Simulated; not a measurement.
# K2H8Al2Zn, a composed functional: a self-consistent calculation at fixed positions

Program: an electronic-structure code (development build), plane waves with its own PAW datasets. The cell is a crystal's, with a point defect. It was generated, and needn't be a real material.

## Input

Lengths are in Å, energies in eV and positions fractional. Keys for the starting density, mixing and convergence are left out.

```yaml
crystal:
  lattice:
    - [0.134364, 5.677824, 0.112037]
    - [5.958331, 0.134364, 0.19685]
    - [2.817358, 2.775765, -6.504332]
  atoms:
    - { symbol: K, position: [0.392128, 0.136373, 0.742036] }
    - { symbol: K, position: [0.63727, 0.846822, 0.226438] }
    - { symbol: H, position: [0.877325, 0.777825, 0.937616] }
    - { symbol: H, position: [0.276367, 0.233322, 0.408773] }
    - { symbol: H, position: [0.66995, 0.269437, 0.923754] }
    - { symbol: H, position: [0.773676, 0.400823, 0.430127] }
    - { symbol: H, position: [0.087618, 0.199842, 0.085573] }
    - { symbol: H, position: [0.684585, 0.823208, 0.578229] }
    - { symbol: H, position: [0.280281, 0.696631, 0.1013] }
    - { symbol: H, position: [0.248407, 0.583681, 0.584813] }
    - { symbol: Al, position: [0.890273, 0.61566, 0.749428] }
    - { symbol: Al, position: [0.134605, 0.358577, 0.261414] }
    - { symbol: Zn, position: [0.970802, 0.368473, 0.995546] }
kpoints:
  mp_grid: { grid: [4, 3, 3], shift: [0.0, 0.5, 0.0] }
magnetization:
  spin_polarized: false
scf:
  occupations: { method: fermi_dirac }
  lower_state_search: "off"
hamiltonian:
  pseudopotentials: { kind: paw }
  xc: { exchange: r2scan, correlation: pbe }
total_charge: -1
basis:
  ecutwfc: 500
```

## Result

- Free energy: -7610.8556 eV per cell, -585.4504 eV per atom (its zero depends on the PAW datasets)
- Energy extrapolated to zero smearing: -7610.8086 eV per cell
- Valence electrons: 45
- k-points at the start of the run: 19
- Spin: not polarised

Electrons near each atom are the smooth valence density's integral over a sphere (radii in Å: K 1.40, H 0.66, Al 1.40, Zn 1.40). The spheres may overlap, only waves up to 11 Å⁻¹ are summed, and the values aren't ionic charges.

| Atom | Electrons |
|---|---|
| K 1 | 7.86 |
| K 2 | 7.87 |
| H 3 | 0.62 |
| H 4 | 0.71 |
| H 5 | 0.59 |
| H 6 | 0.60 |
| H 7 | 0.84 |
| H 8 | 0.58 |
| H 9 | 0.60 |
| H 10 | 0.60 |
| Al 11 | 2.03 |
| Al 12 | 2.06 |
| Zn 13 | 11.97 |

Long-wave Fourier components of the smooth valence density, as its integral over the cell times exp(-iG·r), in electrons:

| h k l | d, Å | Re | Im |
|---|---|---|---|
| 0 0 1 | 6.644 | 11.7 | 0.26 |
| 0 1 0 | 5.564 | -1.95 | -7.68 |
| 0 1 1 | 5.297 | 2.16 | -6.05 |
| 1 0 0 | 5.287 | 3.15 | 2.67 |
| 1 0 1 | 5.147 | 16.9 | 2.37 |
| 1 1 1 | 4.197 | -7.50 | -8.36 |
| 1 -1 0 | 4.015 | -6.29 | 6.22 |
| 1 1 0 | 3.673 | -18.4 | -6.95 |
| 0 1 -1 | 3.670 | -12.3 | -6.12 |
| 1 0 -1 | 3.555 | 4.29 | 3.38 |
| 1 -1 1 | 3.465 | 4.76 | 3.69 |
| 0 1 2 | 3.444 | -8.63 | -8.63 |
| 1 1 2 | 3.435 | 7.69 | -6.56 |
| 1 0 2 | 3.430 | 14.6 | 3.92 |

This state isn't known to be the ground state.
